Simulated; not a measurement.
# Tl4O2, r2SCAN: a self-consistent calculation at fixed positions

Program: an electronic-structure code (development build), plane waves with its own PAW datasets. The cell matches entry 1528007 of the Crystallography Open Database, at 1.028 times its volume per atom.

## Input

Lengths are in Å, energies in eV and positions fractional. Keys for the starting density, mixing and convergence are left out.

```yaml
crystal:
  lattice:
    - [1.774304, 3.073179, 0.0]
    - [-1.774304, 3.073179, 0.0]
    - [0.0, -2.048786, 12.730305]
  atoms:
    - { symbol: Tl, position: [0.29, 0.29, 0.87] }
    - { symbol: Tl, position: [0.71, 0.71, 0.13] }
    - { symbol: Tl, position: [0.123, 0.123, 0.369] }
    - { symbol: Tl, position: [0.877, 0.877, 0.631] }
    - { symbol: O, position: [0.417, 0.417, 0.251] }
    - { symbol: O, position: [0.583, 0.583, 0.749] }
kpoints:
  mp_grid: { grid: [6, 6, 2], shift: [0.0, 0.0, 0.5] }
magnetization:
  spin_polarized: false
scf:
  occupations: { method: fermi_dirac, width: 0.0113 }
  lower_state_search: "off"
hamiltonian:
  pseudopotentials: { kind: paw }
  xc: r2scan
basis:
  ecutwfc: 500
```

## Result

- Free energy: -46970.2748 eV per cell, -7828.3791 eV per atom (its zero depends on the PAW datasets)
- Energy extrapolated to zero smearing: -46970.2748 eV per cell
- Valence electrons: 64
- k-points at the start of the run: 21
- Spin: not polarised

Electrons near each atom are the smooth valence density's integral over a sphere (radii in Å: Tl 1.40, O 0.95). The spheres may overlap, only waves up to 11 Å⁻¹ are summed, and the values aren't ionic charges.

| Atom | Electrons |
|---|---|
| Tl 1 | 11.20 |
| Tl 2 | 11.20 |
| Tl 3 | 11.20 |
| Tl 4 | 11.20 |
| O 5 | 5.55 |
| O 6 | 5.55 |

Long-wave Fourier components of the smooth valence density, as its integral over the cell times exp(-iG·r), in electrons:

| h k l | d, Å | Re | Im |
|---|---|---|---|
| 0 0 1 | 12.730 | 0.03 | 0.00 |
| 0 0 2 | 6.365 | -14.4 | 0.00 |
| 0 0 3 | 4.243 | 0.42 | 0.00 |
| 0 0 4 | 3.183 | -19.7 | 0.00 |
| 0 1 0 | 3.063 | -1.38 | 0.00 |
| 1 0 0 | 3.063 | -1.38 | 0.00 |
| 1 1 -1 | 3.063 | -1.38 | 0.00 |
| 0 1 -1 | 3.034 | -7.40 | 0.00 |
| 1 0 -1 | 3.034 | -7.40 | 0.00 |
| 1 1 0 | 3.034 | -7.40 | 0.00 |
| 0 1 1 | 2.925 | -10.8 | 0.00 |
| 1 0 1 | 2.925 | -10.8 | 0.00 |
| 1 1 -2 | 2.925 | -10.8 | 0.00 |
| 0 1 -2 | 2.851 | -14.8 | 0.00 |

This state isn't known to be the ground state.
